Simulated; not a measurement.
# Mn2S2O6F2, r2SCAN: a self-consistent calculation at fixed positions

Program: an electronic-structure code (development build), plane waves with its own PAW datasets. The cell is a known structure type with other elements put in, then strained and with its atoms displaced. It was generated, and needn't be a real material.

## Input

Lengths are in Å, energies in eV and positions fractional. Keys for the starting density, mixing and convergence are left out.

```yaml
crystal:
  lattice:
    - [4.274394, 3.88438, 0.060832]
    - [4.257657, -3.865621, -0.02222]
    - [-0.022516, -0.054279, -5.088849]
  atoms:
    - { symbol: Mn, position: [0.181183, 0.840232, 0.998286] }
    - { symbol: Mn, position: [0.801643, 0.186862, 0.975525] }
    - { symbol: S, position: [0.304518, 0.275682, 0.725669] }
    - { symbol: S, position: [0.703192, 0.692085, 0.276209] }
    - { symbol: O, position: [0.53372, 0.24255, 0.746968] }
    - { symbol: O, position: [0.809001, 0.484166, 0.241989] }
    - { symbol: O, position: [0.462317, 0.780998, 0.236577] }
    - { symbol: O, position: [0.181659, 0.507198, 0.774504] }
    - { symbol: F, position: [0.26683, 0.291527, 0.392103] }
    - { symbol: F, position: [0.725736, 0.691923, 0.59433] }
    - { symbol: O, position: [0.141402, 0.124652, 0.793959] }
    - { symbol: O, position: [0.863901, 0.867588, 0.184446] }
kpoints:
  mp_grid: { grid: [3, 3, 4], shift: [0.5, 0.0, 0.0] }
magnetization:
  spin_polarized: false
scf:
  occupations: { method: fermi_dirac, width: 0.1158 }
  lower_state_search: "off"
hamiltonian:
  pseudopotentials: { kind: paw }
  xc: r2scan
basis:
  ecutwfc: 500
```

## Result

- Free energy: -14634.0945 eV per cell, -1219.5079 eV per atom (its zero depends on the PAW datasets)
- Energy extrapolated to zero smearing: -14633.9454 eV per cell
- Valence electrons: 92
- k-points at the start of the run: 19
- Spin: not polarised

Electrons near each atom are the smooth valence density's integral over a sphere (radii in Å: Mn 1.40, S 1.32, O 0.95, F 0.96). The spheres may overlap, only waves up to 11 Å⁻¹ are summed, and the values aren't ionic charges.

| Atom | Electrons |
|---|---|
| Mn 1 | 14.53 |
| Mn 2 | 14.42 |
| S 3 | 10.66 |
| S 4 | 10.54 |
| O 5 | 6.22 |
| O 6 | 6.22 |
| O 7 | 5.99 |
| O 8 | 5.95 |
| F 9 | 6.75 |
| F 10 | 6.81 |
| O 11 | 6.14 |
| O 12 | 5.95 |

Long-wave Fourier components of the smooth valence density, as its integral over the cell times exp(-iG·r), in electrons:

| h k l | d, Å | Re | Im |
|---|---|---|---|
| 1 0 0 | 5.748 | 6.11 | 0.34 |
| 0 1 0 | 5.724 | 3.91 | -1.64 |
| 0 0 1 | 5.088 | 19.1 | 1.79 |
| 1 1 0 | 4.266 | 3.91 | -2.22 |
| 1 -1 0 | 3.874 | 4.88 | -3.81 |
| 1 0 -1 | 3.852 | 0.91 | -0.70 |
| 0 1 1 | 3.821 | 32.1 | 0.78 |
| 0 1 -1 | 3.784 | -1.15 | -0.55 |
| 1 0 1 | 3.769 | 23.7 | 0.60 |
| 1 1 -1 | 3.283 | 39.2 | -1.57 |
| 1 1 1 | 3.255 | 20.2 | 2.93 |
| 1 -1 -1 | 3.115 | -22.0 | 0.01 |
| 1 -1 1 | 3.051 | -19.0 | -1.56 |
| 2 0 0 | 2.874 | -28.0 | -1.98 |

This state isn't known to be the ground state.
